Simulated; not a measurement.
# Mg2Cd6, r2SCAN0: a self-consistent calculation at fixed positions

Program: an electronic-structure code (development build), plane waves with its own PAW datasets. The cell matches entry 4123953 of the Crystallography Open Database, at 0.984 times its volume per atom.

## Input

Lengths are in Å, energies in eV and positions fractional. Keys for the starting density, mixing and convergence are left out.

```yaml
crystal:
  lattice:
    - [6.199289, 0.0, 0.0]
    - [-3.099645, 5.368743, 0.0]
    - [0.0, 0.0, 5.017213]
  atoms:
    - { symbol: Mg, position: [0.3333, 0.6667, 0.25] }
    - { symbol: Mg, position: [0.6666, 0.3333, 0.75] }
    - { symbol: Cd, position: [0.833, 0.666, 0.25] }
    - { symbol: Cd, position: [0.167, 0.833, 0.75] }
    - { symbol: Cd, position: [0.334, 0.167, 0.25] }
    - { symbol: Cd, position: [0.167, 0.334, 0.75] }
    - { symbol: Cd, position: [0.833, 0.167, 0.25] }
    - { symbol: Cd, position: [0.666, 0.833, 0.75] }
kpoints:
  mp_grid: { grid: [2, 2, 2], shift: [0, 0, 0] }
magnetization:
  spin_polarized: false
scf:
  occupations: { method: fermi_dirac, width: 0.0573 }
hamiltonian:
  pseudopotentials: { kind: paw }
  xc: r2scan0
basis:
  ecutwfc: 500
```

## Result

The hybrid ran on the mesh above. Its free energy and density were then corrected to a 4×4×4 mesh, by adding the change that an r2SCAN run showed between the two meshes.

- Free energy: -53460.5627 eV per cell, -6682.5703 eV per atom (its zero depends on the PAW datasets)
- Valence electrons: 140
- k-points at the start of the run: 6
- Spin: not polarised

Electrons near each atom are the smooth valence density's integral over a sphere (radii in Å: Mg 1.40, Cd 1.40). The spheres may overlap, only waves up to 11 Å⁻¹ are summed, and the values aren't ionic charges.

| Atom | Electrons |
|---|---|
| Mg 1 | 8.84 |
| Mg 2 | 8.84 |
| Cd 3 | 18.77 |
| Cd 4 | 18.77 |
| Cd 5 | 18.77 |
| Cd 6 | 18.77 |
| Cd 7 | 18.77 |
| Cd 8 | 18.77 |

Long-wave Fourier components of the smooth valence density, as its integral over the cell times exp(-iG·r), in electrons:

| h k l | d, Å | Re | Im |
|---|---|---|---|
| 0 1 0 | 5.369 | 8.53 | 0.00 |
| 1 -1 0 | 5.369 | 8.47 | 0.00 |
| 1 0 0 | 5.369 | 8.47 | 0.00 |
| 0 1 1 | 3.666 | -13.1 | 0.00 |
| 0 1 -1 | 3.666 | 13.1 | 0.00 |
| 1 0 1 | 3.666 | 13.1 | 0.00 |
| 1 0 -1 | 3.666 | -13.1 | 0.00 |
| 1 -1 1 | 3.666 | -13.1 | 0.00 |
| 1 -1 -1 | 3.666 | 13.1 | 0.00 |
| 1 -2 0 | 3.100 | -13.3 | 0.00 |
| 1 1 0 | 3.100 | -13.3 | 0.00 |
| 2 -1 0 | 3.100 | -13.3 | 0.01 |
| 0 2 0 | 2.684 | -43.9 | 0.00 |
| 2 -2 0 | 2.684 | -43.9 | 0.00 |

This state isn't known to be the ground state.
